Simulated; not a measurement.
# SrCd, PBE: a self-consistent calculation at fixed positions

Program: an electronic-structure code (development build), plane waves with its own PAW datasets. The cell is a known structure type with other elements put in, then strained and with its atoms displaced. It was generated, and needn't be a real material.

## Input

Lengths are in Å, energies in eV and positions fractional. Keys for the starting density, mixing and convergence are left out.

```yaml
crystal:
  lattice:
    - [3.96941, 0.001944, -0.001192]
    - [0.001944, 3.968749, -0.010718]
    - [-0.001192, -0.010718, 3.942292]
  atoms:
    - { symbol: Sr, position: [0.99176, 0.982145, 0.055635] }
    - { symbol: Cd, position: [0.494219, 0.517034, 0.551749] }
kpoints:
  mp_grid: { grid: [5, 5, 5], shift: [0.5, 0.0, 0.0] }
magnetization:
  spin_polarized: false
scf:
  occupations: { method: fermi_dirac }
  lower_state_search: "off"
hamiltonian:
  pseudopotentials: { kind: paw }
  xc: pbe
basis:
  ecutwfc: 420
```

## Result

- Free energy: -11799.3268 eV per cell, -5899.6634 eV per atom (its zero depends on the PAW datasets)
- Energy extrapolated to zero smearing: -11799.3079 eV per cell
- Valence electrons: 30
- k-points at the start of the run: 63
- Spin: not polarised

Electrons near each atom are the smooth valence density's integral over a sphere (radii in Å: Sr 1.40, Cd 1.40). The spheres may overlap, only waves up to 11 Å⁻¹ are summed, and the values aren't ionic charges.

| Atom | Electrons |
|---|---|
| Sr 1 | 8.05 |
| Cd 2 | 18.74 |

Long-wave Fourier components of the smooth valence density, as its integral over the cell times exp(-iG·r), in electrons:

| h k l | d, Å | Re | Im |
|---|---|---|---|
| 1 0 0 | 3.969 | -9.68 | -0.26 |
| 0 1 0 | 3.969 | -9.63 | 2.37 |
| 0 0 1 | 3.942 | -9.21 | 2.95 |
| 1 1 0 | 2.808 | 17.0 | -0.22 |
| 1 -1 0 | 2.805 | 16.9 | 1.58 |
| 0 1 -1 | 2.804 | 16.3 | 4.64 |
| 1 0 -1 | 2.798 | 15.8 | 6.16 |
| 1 0 1 | 2.796 | 16.3 | -4.87 |
| 0 1 1 | 2.789 | 15.6 | -6.33 |
| 1 1 -1 | 2.292 | -7.58 | -1.13 |
| 1 -1 1 | 2.289 | -7.59 | 0.67 |
| 1 1 1 | 2.283 | -6.72 | 3.52 |
| 1 -1 -1 | 2.282 | -6.47 | -3.91 |
| 2 0 0 | 1.985 | 11.4 | 0.90 |

This state isn't known to be the ground state.
